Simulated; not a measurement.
# ClRe, PBEsol: a self-consistent calculation at fixed positions

Program: an electronic-structure code (development build), plane waves with its own PAW datasets. The cell is a known structure type with other elements put in, at an estimated volume. It was generated, and needn't be a real material.

## Input

Lengths are in Å, energies in eV and positions fractional. Keys for the starting density, mixing and convergence are left out.

```yaml
crystal:
  lattice:
    - [0.0, 2.688276, 2.688276]
    - [2.688276, 0.0, 2.688276]
    - [2.688276, 2.688276, 0.0]
  atoms:
    - { symbol: Cl, position: [0.5, 0.5, 0.5] }
    - { symbol: Re, position: [0.0, 0.0, 0.0] }
kpoints:
  mp_grid: { grid: [6, 6, 6], shift: [0.0, 0.0, 0.0] }
magnetization:
  spin_polarized: false
scf:
  occupations: { method: fermi_dirac }
  lower_state_search: "off"
hamiltonian:
  pseudopotentials: { kind: paw }
  xc: pbesol
basis:
  ecutwfc: 420
```

## Result

- Free energy: -11793.1034 eV per cell, -5896.5517 eV per atom (its zero depends on the PAW datasets)
- Energy extrapolated to zero smearing: -11793.0099 eV per cell
- Valence electrons: 22
- k-points at the start of the run: 16
- Spin: not polarised

Electrons near each atom are the smooth valence density's integral over a sphere (radii in Å: Cl 1.28, Re 1.40). The spheres may overlap, only waves up to 11 Å⁻¹ are summed, and the values aren't ionic charges.

| Atom | Electrons |
|---|---|
| Cl 1 | 6.25 |
| Re 2 | 13.23 |

Long-wave Fourier components of the smooth valence density, as its integral over the cell times exp(-iG·r), in electrons:

| h k l | d, Å | Re | Im |
|---|---|---|---|
| 1 1 1 | 3.104 | 4.96 | 0.00 |
| 0 0 1 | 3.104 | 4.96 | 0.00 |
| 0 1 0 | 3.104 | 4.96 | 0.00 |
| 1 0 0 | 3.104 | 4.96 | 0.00 |
| 0 1 1 | 2.688 | 10.0 | 0.00 |
| 1 0 1 | 2.688 | 10.0 | 0.00 |
| 1 1 0 | 2.688 | 10.0 | 0.00 |
| 1 2 1 | 1.901 | 5.33 | 0.00 |
| 2 1 1 | 1.901 | 5.33 | 0.00 |
| 0 1 -1 | 1.901 | 5.33 | 0.00 |
| 1 0 -1 | 1.901 | 5.33 | 0.00 |
| 1 1 2 | 1.901 | 5.33 | 0.00 |
| 1 -1 0 | 1.901 | 5.33 | 0.00 |
| 1 2 2 | 1.621 | 2.40 | 0.00 |

This state isn't known to be the ground state.
